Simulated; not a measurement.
# Sn3Rh3La3, r2SCAN: a self-consistent calculation at fixed positions

Program: an electronic-structure code (development build), plane waves with its own PAW datasets. The cell is a known structure type with other elements put in, at an estimated volume. It was generated, and needn't be a real material.

## Input

Lengths are in Å, energies in eV and positions fractional. Keys for the starting density, mixing and convergence are left out.

```yaml
crystal:
  lattice:
    - [7.742069, 0.0, 0.0]
    - [-3.871034, 6.704829, 0.0]
    - [0.0, 0.0, 3.824888]
  atoms:
    - { symbol: Sn, position: [0.2642, 0.0, 0.5] }
    - { symbol: Sn, position: [0.7358, 0.7358, 0.5] }
    - { symbol: Sn, position: [0.0, 0.2642, 0.5] }
    - { symbol: Rh, position: [0.6667, 0.3333, 0.5] }
    - { symbol: Rh, position: [0.3333, 0.6667, 0.5] }
    - { symbol: La, position: [0.59722, 0.0, 0.0] }
    - { symbol: La, position: [0.40278, 0.40278, 0.0] }
    - { symbol: La, position: [0.0, 0.59722, 0.0] }
    - { symbol: Rh, position: [0.0, 0.0, 0.0] }
kpoints:
  mp_grid: { grid: [3, 3, 5], shift: [0.0, 0.0, 0.0] }
magnetization:
  spin_polarized: false
scf:
  occupations: { method: fermi_dirac }
  lower_state_search: "off"
hamiltonian:
  pseudopotentials: { kind: paw }
  xc: r2scan
basis:
  ecutwfc: 500
```

## Result

- Free energy: -56163.7748 eV per cell, -6240.4194 eV per atom (its zero depends on the PAW datasets)
- Energy extrapolated to zero smearing: -56163.7068 eV per cell
- Valence electrons: 126
- k-points at the start of the run: 12
- Spin: not polarised

Electrons near each atom are the smooth valence density's integral over a sphere (radii in Å: Sn 1.40, Rh 1.40, La 1.40). The spheres may overlap, only waves up to 11 Å⁻¹ are summed, and the values aren't ionic charges.

| Atom | Electrons |
|---|---|
| Sn 1 | 12.41 |
| Sn 2 | 12.41 |
| Sn 3 | 12.41 |
| Rh 4 | 16.35 |
| Rh 5 | 16.35 |
| La 6 | 8.33 |
| La 7 | 8.33 |
| La 8 | 8.33 |
| Rh 9 | 16.35 |

Long-wave Fourier components of the smooth valence density, as its integral over the cell times exp(-iG·r), in electrons:

| h k l | d, Å | Re | Im |
|---|---|---|---|
| 1 0 0 | 6.705 | 4.55 | 0.00 |
| 0 1 0 | 6.705 | 4.55 | 0.00 |
| 1 -1 0 | 6.705 | 4.53 | 0.00 |
| 1 1 0 | 3.871 | 19.6 | -9.40 |
| 2 -1 0 | 3.871 | 19.6 | 9.40 |
| 1 -2 0 | 3.871 | 19.6 | -9.40 |
| 0 0 1 | 3.825 | -25.2 | 0.00 |
| 2 0 0 | 3.352 | -0.66 | 0.00 |
| 0 2 0 | 3.352 | -0.66 | 0.00 |
| 2 -2 0 | 3.352 | -0.63 | 0.00 |
| 0 1 1 | 3.322 | 13.1 | 0.00 |
| 0 1 -1 | 3.322 | 13.1 | 0.00 |
| 1 0 1 | 3.322 | 13.1 | 0.00 |
| 1 0 -1 | 3.322 | 13.1 | 0.00 |

This state isn't known to be the ground state.
